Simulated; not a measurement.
# Ta8C4, LDA: a self-consistent calculation at fixed positions

Program: an electronic-structure code (development build), plane waves with its own PAW datasets. The cell is disordered. It was generated, and needn't be a real material.

## Input

Lengths are in Å, energies in eV and positions fractional. Keys for the starting density, mixing and convergence are left out.

```yaml
crystal:
  lattice:
    - [5.8194, 0.851856, 0.472179]
    - [-0.454918, 5.62581, -0.344864]
    - [0.157864, -0.336757, 5.348463]
  atoms:
    - { symbol: Ta, position: [0.581887, 0.66279, 0.095018] }
    - { symbol: Ta, position: [0.690608, 0.97338, 0.629881] }
    - { symbol: Ta, position: [0.803364, 0.493374, 0.507956] }
    - { symbol: Ta, position: [0.269911, 0.442127, 0.563355] }
    - { symbol: Ta, position: [0.747304, 0.111197, 0.15879] }
    - { symbol: Ta, position: [0.35241, 0.218117, 0.969873] }
    - { symbol: Ta, position: [0.084327, 0.860658, 0.829656] }
    - { symbol: Ta, position: [0.141718, 0.015061, 0.361726] }
    - { symbol: C, position: [0.114145, 0.529286, 0.103716] }
    - { symbol: C, position: [0.382759, 0.799629, 0.538655] }
    - { symbol: C, position: [0.699378, 0.327141, 0.849027] }
    - { symbol: C, position: [0.921852, 0.759001, 0.187416] }
kpoints:
  mp_grid: { grid: [3, 3, 4], shift: [0.5, 0.5, 0.0] }
magnetization:
  spin_polarized: false
scf:
  occupations: { method: fermi_dirac }
  lower_state_search: "off"
hamiltonian:
  pseudopotentials: { kind: paw }
  xc: lda
basis:
  ecutwfc: 420
```

## Result

- Free energy: -78425.6099 eV per cell, -6535.4675 eV per atom (its zero depends on the PAW datasets)
- Energy extrapolated to zero smearing: -78425.4622 eV per cell
- Valence electrons: 120
- k-points at the start of the run: 19
- Spin: not polarised

Electrons near each atom are the smooth valence density's integral over a sphere (radii in Å: Ta 1.40, C 1.06). The spheres may overlap, only waves up to 11 Å⁻¹ are summed, and the values aren't ionic charges.

| Atom | Electrons |
|---|---|
| Ta 1 | 11.27 |
| Ta 2 | 11.63 |
| Ta 3 | 11.36 |
| Ta 4 | 11.37 |
| Ta 5 | 11.72 |
| Ta 6 | 11.64 |
| Ta 7 | 11.64 |
| Ta 8 | 11.61 |
| C 9 | 3.58 |
| C 10 | 3.85 |
| C 11 | 3.90 |
| C 12 | 4.05 |

Long-wave Fourier components of the smooth valence density, as its integral over the cell times exp(-iG·r), in electrons:

| h k l | d, Å | Re | Im |
|---|---|---|---|
| 1 0 0 | 5.855 | 0.41 | 3.51 |
| 0 1 0 | 5.595 | 8.28 | 0.68 |
| 0 0 1 | 5.288 | -1.67 | -0.84 |
| 1 1 0 | 4.201 | 3.05 | 7.06 |
| 1 0 1 | 4.154 | -1.84 | -1.23 |
| 0 1 -1 | 4.125 | 6.02 | -0.98 |
| 1 -1 0 | 3.905 | 8.45 | -3.95 |
| 1 0 -1 | 3.728 | -11.1 | 2.12 |
| 0 1 1 | 3.611 | 3.86 | -3.02 |
| 1 -1 1 | 3.422 | 8.09 | -9.49 |
| 1 1 -1 | 3.325 | 11.5 | 7.55 |
| 1 1 1 | 3.255 | -7.55 | 4.24 |
| 2 0 0 | 2.928 | -19.2 | -9.56 |
| 1 -1 -1 | 2.920 | 2.39 | -2.06 |

This state isn't known to be the ground state.
